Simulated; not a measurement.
# Si2Pt6Na2, r2SCAN: a self-consistent calculation at fixed positions

Program: an electronic-structure code (development build), plane waves with its own PAW datasets. The cell is a known structure type with other elements put in, then strained and with its atoms displaced. It was generated, and needn't be a real material.

## Input

Lengths are in Å, energies in eV and positions fractional. Keys for the starting density, mixing and convergence are left out.

```yaml
crystal:
  lattice:
    - [2.927086, 5.000105, -0.104821]
    - [-2.742937, 4.893786, -0.041527]
    - [-0.062803, -0.083839, 5.633745]
  atoms:
    - { symbol: Si, position: [0.327497, 0.296724, 0.488775] }
    - { symbol: Si, position: [0.706658, 0.632835, 0.541244] }
    - { symbol: Pt, position: [0.526894, 0.457549, 0.285066] }
    - { symbol: Pt, position: [0.486562, 0.982909, 0.200959] }
    - { symbol: Pt, position: [0.022263, 0.48693, 0.183074] }
    - { symbol: Pt, position: [0.041258, 0.523527, 0.750085] }
    - { symbol: Pt, position: [0.484358, 0.011075, 0.754183] }
    - { symbol: Pt, position: [0.535477, 0.437534, 0.734854] }
    - { symbol: Na, position: [0.939465, 0.035255, 0.015403] }
    - { symbol: Na, position: [0.033052, 0.950654, 0.469313] }
kpoints:
  mp_grid: { grid: [4, 4, 3], shift: [0.0, 0.5, 0.0] }
magnetization:
  spin_polarized: false
scf:
  occupations: { method: fermi_dirac }
  lower_state_search: "off"
hamiltonian:
  pseudopotentials: { kind: paw }
  xc: r2scan
basis:
  ecutwfc: 500
```

## Result

- Free energy: -79477.1293 eV per cell, -7947.7129 eV per atom (its zero depends on the PAW datasets)
- Energy extrapolated to zero smearing: -79477.0798 eV per cell
- Valence electrons: 134
- k-points at the start of the run: 24
- Spin: not polarised

Electrons near each atom are the smooth valence density's integral over a sphere (radii in Å: Si 1.40, Pt 1.40, Na 1.40). The spheres may overlap, only waves up to 11 Å⁻¹ are summed, and the values aren't ionic charges.

| Atom | Electrons |
|---|---|
| Si 1 | 6.20 |
| Si 2 | 5.36 |
| Pt 3 | 17.42 |
| Pt 4 | 17.25 |
| Pt 5 | 17.23 |
| Pt 6 | 17.69 |
| Pt 7 | 17.62 |
| Pt 8 | 17.55 |
| Na 9 | 8.48 |
| Na 10 | 8.40 |

Long-wave Fourier components of the smooth valence density, as its integral over the cell times exp(-iG·r), in electrons:

| h k l | d, Å | Re | Im |
|---|---|---|---|
| 0 0 1 | 5.631 | 1.16 | 0.56 |
| 1 0 0 | 4.996 | -16.6 | -1.30 |
| 1 1 0 | 4.943 | -16.0 | 9.10 |
| 0 1 0 | 4.840 | -15.0 | -7.86 |
| 1 0 -1 | 3.801 | 5.61 | 4.18 |
| 1 1 -1 | 3.769 | -4.63 | 2.61 |
| 0 1 1 | 3.678 | 5.47 | -4.47 |
| 1 0 1 | 3.676 | 6.54 | 0.28 |
| 0 1 -1 | 3.663 | 4.01 | 0.22 |
| 1 1 1 | 3.662 | -17.6 | -3.32 |
| 2 1 0 | 2.895 | -5.23 | 16.8 |
| 1 -1 0 | 2.833 | -10.5 | -8.48 |
| 0 0 2 | 2.816 | -41.0 | -9.93 |
| 1 2 0 | 2.804 | -5.37 | -13.9 |

This state isn't known to be the ground state.
